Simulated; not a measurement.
# Ga2Cu, r2SCAN with spin-orbit coupling: a self-consistent calculation at fixed positions

Program: an electronic-structure code (development build), plane waves with its own PAW datasets. The cell is strained, with displaced atoms. It was generated, and needn't be a real material.

## Input

Lengths are in Å, energies in eV and positions fractional. Keys for the starting density, mixing and convergence are left out.

```yaml
crystal:
  lattice:
    - [2.913079, 0.022382, 0.000207]
    - [0.022382, 2.791062, -0.027792]
    - [0.000427, -0.057342, 5.930349]
  atoms:
    - { symbol: Ga, position: [0.480335, 0.600907, 0.286121] }
    - { symbol: Ga, position: [0.517205, 0.526913, 0.682976] }
    - { symbol: Cu, position: [0.083657, 0.024618, 0.013384] }
kpoints:
  mp_grid: { grid: [6, 6, 3], shift: [0.0, 0.0, 0.0] }
magnetization:
  noncollinear: true
  spin_orbit: true
scf:
  occupations: { method: fermi_dirac }
hamiltonian:
  pseudopotentials: { kind: paw_fr }
  xc: r2scan
basis:
  ecutwfc: 500
```

## Result

- Free energy: -14205.0006 eV per cell, -4735.0002 eV per atom (its zero depends on the PAW datasets)
- Energy extrapolated to zero smearing: -14204.9846 eV per cell
- Valence electrons: 45
- k-points at the start of the run: 56
- Spin: spinor wavefunctions, with every site's spin moment under 0.01 μB

Electrons near each atom are the smooth valence density's integral over a sphere (radii in Å: Ga 1.40, Cu 1.40). The spheres may overlap, only waves up to 11 Å⁻¹ are summed, and the values aren't ionic charges.

| Atom | Electrons |
|---|---|
| Ga 1 | 12.16 |
| Ga 2 | 11.99 |
| Cu 3 | 18.56 |

Long-wave Fourier components of the smooth valence density, as its integral over the cell times exp(-iG·r), in electrons:

| h k l | d, Å | Re | Im |
|---|---|---|---|
| 0 0 1 | 5.929 | 10.2 | -2.21 |
| 0 0 2 | 2.965 | 0.22 | -5.22 |
| 1 0 0 | 2.913 | -5.33 | -7.39 |
| 0 1 0 | 2.790 | -1.70 | 4.48 |
| 1 0 1 | 2.615 | 14.6 | -7.46 |
| 1 0 -1 | 2.614 | 19.4 | -6.48 |
| 0 1 -1 | 2.544 | 14.7 | -1.65 |
| 0 1 1 | 2.506 | 21.1 | -5.72 |
| 1 0 2 | 2.078 | 20.9 | -5.02 |
| 1 0 -2 | 2.077 | 21.0 | -5.97 |
| 0 1 -2 | 2.052 | 22.2 | -7.03 |
| 1 1 0 | 2.031 | 21.8 | -12.6 |
| 0 1 2 | 2.012 | 19.4 | -5.46 |
| 1 -1 0 | 1.999 | 22.5 | 1.06 |

This state isn't known to be the ground state.
